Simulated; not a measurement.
# LiHg, a composed functional: a self-consistent calculation at fixed positions

Program: an electronic-structure code (development build), plane waves with its own PAW datasets. The cell is a slab in vacuum. It was generated, and needn't be a real material.

## Input

Lengths are in Å, energies in eV and positions fractional. Keys for the starting density, mixing and convergence are left out.

```yaml
crystal:
  lattice:
    - [3.350313, 0.0, 0.0]
    - [-0.125451, -3.320064, 0.0]
    - [0.0, 0.0, 12.404508]
  atoms:
    - { symbol: Li, position: [0.453667, 0.461334, 0.187257] }
    - { symbol: Hg, position: [0.033985, 0.978691, 0.05506] }
kpoints:
  mp_grid: { grid: [5, 5, 1], shift: [0.0, 0.5, 0.0] }
magnetization:
  spin_polarized: false
scf:
  occupations: { method: fermi_dirac, width: 0.0112 }
  lower_state_search: "off"
hamiltonian:
  pseudopotentials: { kind: paw }
  xc: { exchange: pbe, correlation: pbe }
basis:
  ecutwfc: 420
```

## Result

- Free energy: -14017.9963 eV per cell, -7008.9981 eV per atom (its zero depends on the PAW datasets)
- Energy extrapolated to zero smearing: -14017.9952 eV per cell
- Valence electrons: 23
- k-points at the start of the run: 13
- Spin: not polarised

Electrons near each atom are the smooth valence density's integral over a sphere (radii in Å: Li 1.40, Hg 1.40). The spheres may overlap, only waves up to 11 Å⁻¹ are summed, and the values aren't ionic charges.

| Atom | Electrons |
|---|---|
| Li 1 | 2.50 |
| Hg 2 | 18.51 |

Long-wave Fourier components of the smooth valence density, as its integral over the cell times exp(-iG·r), in electrons:

| h k l | d, Å | Re | Im |
|---|---|---|---|
| 0 0 1 | 12.405 | 19.4 | -9.18 |
| 0 0 2 | 6.202 | 11.9 | -13.1 |
| 0 0 3 | 4.135 | 5.76 | -12.6 |
| 1 0 0 | 3.348 | 11.5 | -3.44 |
| 0 1 0 | 3.320 | 11.5 | 1.34 |
| 1 0 1 | 3.232 | 10.0 | -5.69 |
| 1 0 -1 | 3.232 | 12.9 | -0.06 |
| 0 1 1 | 3.207 | 11.7 | -1.35 |
| 0 1 -1 | 3.207 | 11.3 | 4.28 |
| 0 0 4 | 3.101 | 2.24 | -10.8 |
| 1 0 2 | 2.946 | 8.32 | -8.14 |
| 1 0 -2 | 2.946 | 12.4 | 4.81 |
| 0 1 2 | 2.927 | 11.2 | -4.97 |
| 0 1 -2 | 2.927 | 9.73 | 8.05 |

This state isn't known to be the ground state.
